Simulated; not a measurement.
# SmPd2Ga2, a composed functional: a self-consistent calculation at fixed positions

Program: an electronic-structure code (development build), plane waves with its own PAW datasets. The cell is a slab in vacuum. It was generated, and needn't be a real material.

## Input

Lengths are in Å, energies in eV and positions fractional. Keys for the starting density, mixing and convergence are left out.

```yaml
crystal:
  lattice:
    - [4.157104, 0.0, 0.0]
    - [0.11032, 4.365056, 0.0]
    - [0.0, 0.0, 12.358552]
  atoms:
    - { symbol: Sm, position: [0.931515, 0.056442, 0.051521] }
    - { symbol: Pd, position: [0.941895, 0.520771, 0.265056] }
    - { symbol: Pd, position: [0.444704, 0.032864, 0.261761] }
    - { symbol: Ga, position: [0.452752, 0.56378, 0.153282] }
    - { symbol: Ga, position: [0.937549, 0.016732, 0.376744] }
kpoints:
  mp_grid: { grid: [4, 4, 1], shift: [0.0, 0.5, 0.0] }
magnetization:
  spin_polarized: false
scf:
  occupations: { method: fermi_dirac, width: 0.0733 }
  lower_state_search: "off"
hamiltonian:
  pseudopotentials: { kind: paw }
  xc: { exchange: { slater: 0.53, pbe: 0.47 }, correlation: pbesol }
basis:
  ecutwfc: 420
```

## Result

- Free energy: -29343.3597 eV per cell, -5868.6719 eV per atom (its zero depends on the PAW datasets)
- Energy extrapolated to zero smearing: -29343.0190 eV per cell
- Valence electrons: 78
- k-points at the start of the run: 8
- Spin: not polarised

Electrons near each atom are the smooth valence density's integral over a sphere (radii in Å: Sm 1.40, Pd 1.40, Ga 1.40). The spheres may overlap, only waves up to 11 Å⁻¹ are summed, and the values aren't ionic charges.

| Atom | Electrons |
|---|---|
| Sm 1 | 13.62 |
| Pd 2 | 17.34 |
| Pd 3 | 17.34 |
| Ga 4 | 12.23 |
| Ga 5 | 11.95 |

Long-wave Fourier components of the smooth valence density, as its integral over the cell times exp(-iG·r), in electrons:

| h k l | d, Å | Re | Im |
|---|---|---|---|
| 0 0 1 | 12.359 | 9.64 | -59.1 |
| 0 0 2 | 6.179 | -24.9 | -2.18 |
| 0 1 0 | 4.365 | 11.1 | -1.93 |
| 1 0 0 | 4.156 | 9.41 | 5.72 |
| 0 0 3 | 4.120 | 10.3 | 7.73 |
| 0 1 1 | 4.116 | -2.59 | -2.97 |
| 0 1 -1 | 4.116 | -3.18 | 2.09 |
| 1 0 1 | 3.939 | -1.53 | -1.98 |
| 1 0 -1 | 3.939 | -5.41 | 1.15 |
| 0 1 2 | 3.565 | 13.4 | 8.85 |
| 0 1 -2 | 3.565 | 8.24 | -15.1 |
| 1 0 2 | 3.448 | 6.46 | 16.8 |
| 1 0 -2 | 3.448 | 14.6 | -8.60 |
| 0 0 4 | 3.090 | 8.69 | -10.1 |

This state isn't known to be the ground state.
